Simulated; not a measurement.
# IAu5, PBE: a self-consistent calculation at fixed positions

Program: an electronic-structure code (development build), plane waves with its own PAW datasets. The cell is a known structure type with other elements put in, then strained and with its atoms displaced. It was generated, and needn't be a real material.

## Input

Lengths are in Å, energies in eV and positions fractional. Keys for the starting density, mixing and convergence are left out.

```yaml
crystal:
  lattice:
    - [5.770818, -0.010991, -0.000207]
    - [-2.894928, 5.004843, 0.027839]
    - [-0.000159, 0.024689, 4.427028]
  atoms:
    - { symbol: I, position: [0.997803, 0.019462, 0.013906] }
    - { symbol: Au, position: [0.32087, 0.663249, 0.987706] }
    - { symbol: Au, position: [0.651876, 0.325352, 0.007244] }
    - { symbol: Au, position: [0.509491, 0.977698, 0.507716] }
    - { symbol: Au, position: [0.483204, 0.499054, 0.47834] }
    - { symbol: Au, position: [0.004397, 0.514053, 0.512595] }
kpoints:
  mp_grid: { grid: [4, 4, 4], shift: [0.5, 0.5, 0.5] }
magnetization:
  spin_polarized: false
scf:
  occupations: { method: fermi_dirac }
  lower_state_search: "off"
hamiltonian:
  pseudopotentials: { kind: paw }
  xc: pbe
basis:
  ecutwfc: 420
```

## Result

- Free energy: -73258.5091 eV per cell, -12209.7515 eV per atom (its zero depends on the PAW datasets)
- Energy extrapolated to zero smearing: -73258.4736 eV per cell
- Valence electrons: 112
- k-points at the start of the run: 32
- Spin: not polarised

Electrons near each atom are the smooth valence density's integral over a sphere (radii in Å: I 1.40, Au 1.40). The spheres may overlap, only waves up to 11 Å⁻¹ are summed, and the values aren't ionic charges.

| Atom | Electrons |
|---|---|
| I 1 | 14.93 |
| Au 2 | 17.91 |
| Au 3 | 17.80 |
| Au 4 | 17.87 |
| Au 5 | 17.86 |
| Au 6 | 17.84 |

Long-wave Fourier components of the smooth valence density, as its integral over the cell times exp(-iG·r), in electrons:

| h k l | d, Å | Re | Im |
|---|---|---|---|
| 1 -1 0 | 5.006 | -17.8 | 4.80 |
| 0 1 0 | 4.999 | -17.5 | 1.29 |
| 1 0 0 | 4.990 | -17.8 | -2.33 |
| 0 0 1 | 4.427 | -1.94 | -0.77 |
| 0 1 1 | 3.333 | 9.40 | -4.48 |
| 1 -1 -1 | 3.325 | 11.6 | 2.34 |
| 1 0 1 | 3.321 | 11.8 | 1.08 |
| 1 -1 1 | 3.307 | 9.34 | -6.72 |
| 1 0 -1 | 3.302 | 9.33 | -1.06 |
| 0 1 -1 | 3.296 | 12.6 | -4.74 |
| 1 -2 0 | 2.891 | 21.3 | 7.18 |
| 2 -1 0 | 2.885 | 20.6 | -1.05 |
| 1 1 0 | 2.881 | 20.8 | 3.29 |
| 2 -2 0 | 2.503 | 26.9 | 0.68 |

This state isn't known to be the ground state.
